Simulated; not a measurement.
# Si8Au4Yb, a composed functional: a self-consistent calculation at fixed positions

Program: an electronic-structure code (development build), plane waves with its own PAW datasets. The system is an isolated atom, molecule or cluster in a periodic box.

## Input

Lengths are in Å, energies in eV and positions fractional. Keys for the starting density, mixing and convergence are left out.

```yaml
crystal:
  lattice:
    - [13.676939, 0.0, 0.0]
    - [0.0, 13.676939, 0.0]
    - [0.0, 0.0, 13.676939]
  atoms:
    - { symbol: Si, position: [0.5, 0.345615208, 0.676741393] }
    - { symbol: Au, position: [0.345615208, 0.345615208, 0.586921997] }
    - { symbol: Si, position: [0.345615208, 0.345615208, 0.409456254] }
    - { symbol: Si, position: [0.345615208, 0.5, 0.676741393] }
    - { symbol: Si, position: [0.5, 0.654384792, 0.676741393] }
    - { symbol: Au, position: [0.345615208, 0.654384792, 0.586921997] }
    - { symbol: Si, position: [0.345615208, 0.654384792, 0.409456254] }
    - { symbol: Yb, position: [0.5, 0.5, 0.5], spin: 1 }
    - { symbol: Au, position: [0.654384792, 0.345615208, 0.586921997] }
    - { symbol: Si, position: [0.654384792, 0.345615208, 0.409456254] }
    - { symbol: Si, position: [0.654384792, 0.5, 0.676741393] }
    - { symbol: Au, position: [0.654384792, 0.654384792, 0.586921997] }
    - { symbol: Si, position: [0.654384792, 0.654384792, 0.409456254] }
kpoints:
  mp_grid: { grid: [1, 1, 1], shift: [0.0, 0.0, 0.0] }
magnetization:
  spin_polarized: true
scf:
  occupations: { method: fermi_dirac }
hamiltonian:
  pseudopotentials: { kind: paw }
  xc: { exchange: r2scan, correlation: pbesol }
basis:
  ecutwfc: 500
```

## Result

- Free energy: -71637.4114 eV per cell, -5510.5701 eV per atom (its zero depends on the PAW datasets)
- Energy extrapolated to zero smearing: -71637.2795 eV per cell
- Valence electrons: 132
- k-points at the start of the run: 1 (the crystal's symmetry wasn't imposed)
- Spin: collinear
- Total spin moment of the cell: about 0.0 μB

Electrons near each atom are the smooth valence density's integral over a sphere (radii in Å: Si 1.40, Au 1.40, Yb 1.40). The spheres may overlap, only waves up to 11 Å⁻¹ are summed, and the values aren't ionic charges. The spin moments are the program's own, from other spheres that don't overlap.

| Atom | Electrons | Spin moment, μB |
|---|---|---|
| Si 1 | 3.07 | 0.00 |
| Au 2 | 17.95 | 0.02 |
| Si 3 | 2.83 | 0.32 |
| Si 4 | 3.07 | 0.00 |
| Si 5 | 3.07 | 0.00 |
| Au 6 | 17.95 | -0.02 |
| Si 7 | 2.83 | -0.32 |
| Yb 8 | 21.94 | 0.00 |
| Au 9 | 17.95 | -0.02 |
| Si 10 | 2.83 | -0.32 |
| Si 11 | 3.07 | 0.00 |
| Au 12 | 17.95 | 0.02 |
| Si 13 | 2.83 | 0.32 |

Long-wave Fourier components of the smooth valence density, as its integral over the cell times exp(-iG·r), in electrons:

| h k l | d, Å | Re | Im |
|---|---|---|---|
| 0 0 1 | 13.677 | -106 | 43.7 |
| 0 1 0 | 13.677 | -85.4 | 0.00 |
| 1 0 0 | 13.677 | -85.4 | 0.00 |
| 0 1 1 | 9.671 | 69.3 | -26.7 |
| 0 1 -1 | 9.671 | 69.3 | 26.7 |
| 1 0 1 | 9.671 | 69.3 | -26.7 |
| 1 0 -1 | 9.671 | 69.3 | 26.7 |
| 1 1 0 | 9.671 | 58.3 | 0.00 |
| 1 -1 0 | 9.671 | 58.3 | 0.00 |
| 1 1 1 | 7.896 | -48.3 | 16.0 |
| 1 1 -1 | 7.896 | -48.3 | -16.0 |
| 1 -1 1 | 7.896 | -48.3 | 16.0 |
| 1 -1 -1 | 7.896 | -48.3 | -16.0 |
| 0 0 2 | 6.838 | 51.2 | -59.4 |

This state isn't known to be the ground state.
